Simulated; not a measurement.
# Pt4In2Eu4, r2SCAN: a self-consistent calculation at fixed positions

Program: an electronic-structure code (development build), plane waves with its own PAW datasets. The cell is a known structure type with other elements put in, at an estimated volume. It was generated, and needn't be a real material.

## Input

Lengths are in Å, energies in eV and positions fractional. Keys for the starting density, mixing and convergence are left out.

```yaml
crystal:
  lattice:
    - [5.157516, 3.008718, 0.0]
    - [5.157516, -3.008718, 0.0]
    - [1.900425, 0.0, -8.121651]
  atoms:
    - { symbol: Pt, position: [0.27382, 0.99836, 0.99744] }
    - { symbol: Pt, position: [0.00164, 0.72618, 0.50256] }
    - { symbol: Pt, position: [0.72618, 0.00164, 0.00256] }
    - { symbol: Pt, position: [0.99836, 0.27382, 0.49744] }
    - { symbol: In, position: [0.1312, 0.8688, 0.75] }
    - { symbol: In, position: [0.8688, 0.1312, 0.25] }
    - { symbol: Eu, position: [0.49302, 0.21062, 0.64778] }
    - { symbol: Eu, position: [0.78938, 0.50698, 0.85222] }
    - { symbol: Eu, position: [0.50698, 0.78938, 0.35222] }
    - { symbol: Eu, position: [0.21062, 0.49302, 0.14778] }
kpoints:
  mp_grid: { grid: [4, 4, 3], shift: [0.0, 0.0, 0.0] }
magnetization:
  spin_polarized: false
scf:
  occupations: { method: fermi_dirac }
  lower_state_search: standard
hamiltonian:
  pseudopotentials: { kind: paw }
  xc: r2scan
basis:
  ecutwfc: 500
```

## Result

- Free energy: -96471.8537 eV per cell, -9647.1854 eV per atom (its zero depends on the PAW datasets)
- Energy extrapolated to zero smearing: -96471.5540 eV per cell
- Valence electrons: 166
- k-points at the start of the run: 17
- Spin: not polarised

Electrons near each atom are the smooth valence density's integral over a sphere (radii in Å: Pt 1.40, In 1.40, Eu 1.40). The spheres may overlap, only waves up to 11 Å⁻¹ are summed, and the values aren't ionic charges.

| Atom | Electrons |
|---|---|
| Pt 1 | 16.98 |
| Pt 2 | 16.98 |
| Pt 3 | 16.98 |
| Pt 4 | 16.98 |
| In 5 | 11.59 |
| In 6 | 11.59 |
| Eu 7 | 14.65 |
| Eu 8 | 14.65 |
| Eu 9 | 14.65 |
| Eu 10 | 14.65 |

Long-wave Fourier components of the smooth valence density, as its integral over the cell times exp(-iG·r), in electrons:

| h k l | d, Å | Re | Im |
|---|---|---|---|
| 0 1 0 | 5.162 | 19.8 | 0.00 |
| 1 0 0 | 5.162 | 19.8 | 0.00 |
| 1 1 0 | 5.022 | -2.75 | 0.00 |
| 0 1 1 | 4.607 | 17.9 | 0.00 |
| 1 0 1 | 4.607 | -17.9 | 0.00 |
| 0 1 -1 | 4.142 | 10.2 | 0.00 |
| 1 0 -1 | 4.142 | -10.2 | 0.00 |
| 0 0 2 | 4.061 | 22.0 | 0.00 |
| 1 1 2 | 3.582 | 21.3 | 0.00 |
| 0 1 2 | 3.390 | -6.18 | 0.00 |
| 1 0 2 | 3.390 | -6.18 | 0.00 |
| 0 1 -2 | 3.024 | 30.6 | 0.00 |
| 1 0 -2 | 3.024 | 30.6 | 0.00 |
| 1 -1 0 | 3.009 | -16.0 | 0.00 |

This state isn't known to be the ground state.
